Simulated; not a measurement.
# VF3K, r2SCANh: a self-consistent calculation at fixed positions

Program: an electronic-structure code (development build), plane waves with its own PAW datasets. The cell is strained, with displaced atoms. It was generated, and needn't be a real material.

## Input

Lengths are in Å, energies in eV and positions fractional. Keys for the starting density, mixing and convergence are left out.

```yaml
crystal:
  lattice:
    - [4.09668, 0.049762, 0.013949]
    - [0.049762, 4.168536, -0.011608]
    - [0.013949, -0.011608, 4.262592]
  atoms:
    - { symbol: V, position: [0.507632, 0.524809, 0.512229], spin: 2.0 }
    - { symbol: F, position: [0.5093, 0.473148, 0.998902] }
    - { symbol: F, position: [0.966211, 0.532079, 0.542846] }
    - { symbol: F, position: [0.483223, 0.975266, 0.515776] }
    - { symbol: K, position: [0.022915, 0.020519, 0.003163] }
kpoints:
  mp_grid: { grid: [3, 3, 3], shift: [0, 0, 0] }
magnetization:
  spin_polarized: true
scf:
  occupations: { method: fermi_dirac, width: 0.0937 }
hamiltonian:
  pseudopotentials: { kind: paw }
  xc: r2scanh
basis:
  ecutwfc: 500
```

## Result

The hybrid ran on the mesh above. Its free energy and density were then corrected to a 5×4×4 mesh, by adding the change that an r2SCAN run showed between the two meshes.

- Free energy: -6894.1905 eV per cell, -1378.8381 eV per atom (its zero depends on the PAW datasets)
- Valence electrons: 43
- k-points at the start of the run: 14
- Spin: collinear
- Total spin moment of the cell: about 3.0 μB

Electrons near each atom are the smooth valence density's integral over a sphere (radii in Å: V 1.40, F 0.96, K 1.40). The spheres may overlap, only waves up to 11 Å⁻¹ are summed, and the values aren't ionic charges. The spin moments are the program's own, from other spheres that don't overlap.

| Atom | Electrons | Spin moment, μB |
|---|---|---|
| V 1 | 12.52 | 2.09 |
| F 2 | 6.76 | 0.02 |
| F 3 | 6.80 | 0.04 |
| F 4 | 6.80 | 0.04 |
| K 5 | 7.82 | 0.00 |

Long-wave Fourier components of the smooth valence density, as its integral over the cell times exp(-iG·r), in electrons:

| h k l | d, Å | Re | Im |
|---|---|---|---|
| 0 0 1 | 4.263 | -9.65 | 3.01 |
| 0 1 0 | 4.168 | -9.69 | 1.91 |
| 1 0 0 | 4.096 | -10.0 | 0.59 |
| 0 1 -1 | 2.988 | 8.05 | -3.14 |
| 0 1 1 | 2.972 | 7.03 | -6.47 |
| 1 0 1 | 2.963 | 7.69 | -1.22 |
| 1 1 0 | 2.957 | 7.58 | -3.92 |
| 1 0 -1 | 2.943 | 8.23 | -1.46 |
| 1 -1 0 | 2.887 | 7.90 | -2.34 |
| 1 1 1 | 2.431 | 11.2 | 0.97 |
| 1 1 -1 | 2.429 | 10.7 | 3.48 |
| 1 -1 1 | 2.400 | 11.0 | -1.43 |
| 1 -1 -1 | 2.381 | 10.0 | 0.85 |
| 0 0 2 | 2.131 | 21.7 | -4.07 |

This state isn't known to be the ground state. A hybrid can settle in a wrong state on a partly filled d or f shell, so these values are doubtful.
